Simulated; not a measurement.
# Sb4Hf2, r2SCAN: a self-consistent calculation at fixed positions

Program: an electronic-structure code (development build), plane waves with its own PAW datasets. The cell is a known structure type with other elements put in, then strained and with its atoms displaced. It was generated, and needn't be a real material.

## Input

Lengths are in Å, energies in eV and positions fractional. Keys for the starting density, mixing and convergence are left out.

```yaml
crystal:
  lattice:
    - [-0.010971, 4.418186, 0.006963]
    - [4.41888, -0.010971, 0.01005]
    - [2.18738, 2.192124, -7.282032]
  atoms:
    - { symbol: Sb, position: [0.361223, 0.435681, 0.181259] }
    - { symbol: Sb, position: [0.107054, 0.682751, 0.69045] }
    - { symbol: Sb, position: [0.388891, 0.870503, 0.316866] }
    - { symbol: Sb, position: [0.549241, 0.551628, 0.844266] }
    - { symbol: Hf, position: [0.049586, 0.992557, 0.979402] }
    - { symbol: Hf, position: [0.727706, 0.217728, 0.483264] }
kpoints:
  mp_grid: { grid: [4, 4, 3], shift: [0.0, 0.0, 0.5] }
magnetization:
  spin_polarized: false
scf:
  occupations: { method: fermi_dirac, width: 0.0126 }
  lower_state_search: "off"
hamiltonian:
  pseudopotentials: { kind: paw }
  xc: r2scan
basis:
  ecutwfc: 500
```

## Result

- Free energy: -57453.2833 eV per cell, -9575.5472 eV per atom (its zero depends on the PAW datasets)
- Energy extrapolated to zero smearing: -57453.2809 eV per cell
- Valence electrons: 112
- k-points at the start of the run: 26
- Spin: not polarised

Electrons near each atom are the smooth valence density's integral over a sphere (radii in Å: Sb 1.40, Hf 1.40). The spheres may overlap, only waves up to 11 Å⁻¹ are summed, and the values aren't ionic charges.

| Atom | Electrons |
|---|---|
| Sb 1 | 13.70 |
| Sb 2 | 13.56 |
| Sb 3 | 13.58 |
| Sb 4 | 13.65 |
| Hf 5 | 23.81 |
| Hf 6 | 23.74 |

Long-wave Fourier components of the smooth valence density, as its integral over the cell times exp(-iG·r), in electrons:

| h k l | d, Å | Re | Im |
|---|---|---|---|
| 0 0 1 | 7.290 | 2.68 | -0.25 |
| 0 1 0 | 4.234 | 7.13 | -1.79 |
| 1 0 0 | 4.232 | -0.84 | -5.24 |
| 1 0 1 | 4.225 | 6.10 | -6.40 |
| 0 1 1 | 4.223 | -6.63 | 5.72 |
| 0 0 2 | 3.645 | 12.7 | 11.5 |
| 0 1 -1 | 3.277 | 14.2 | 19.9 |
| 1 0 -1 | 3.274 | 18.8 | -34.5 |
| 1 0 2 | 3.264 | 11.0 | 13.9 |
| 0 1 2 | 3.262 | 27.4 | -15.0 |
| 1 -1 0 | 3.132 | -1.02 | -4.01 |
| 1 1 1 | 3.117 | 2.12 | -2.66 |
| 1 -1 1 | 2.879 | 55.4 | 0.43 |
| 1 -1 -1 | 2.877 | 37.6 | -8.96 |

This state isn't known to be the ground state.
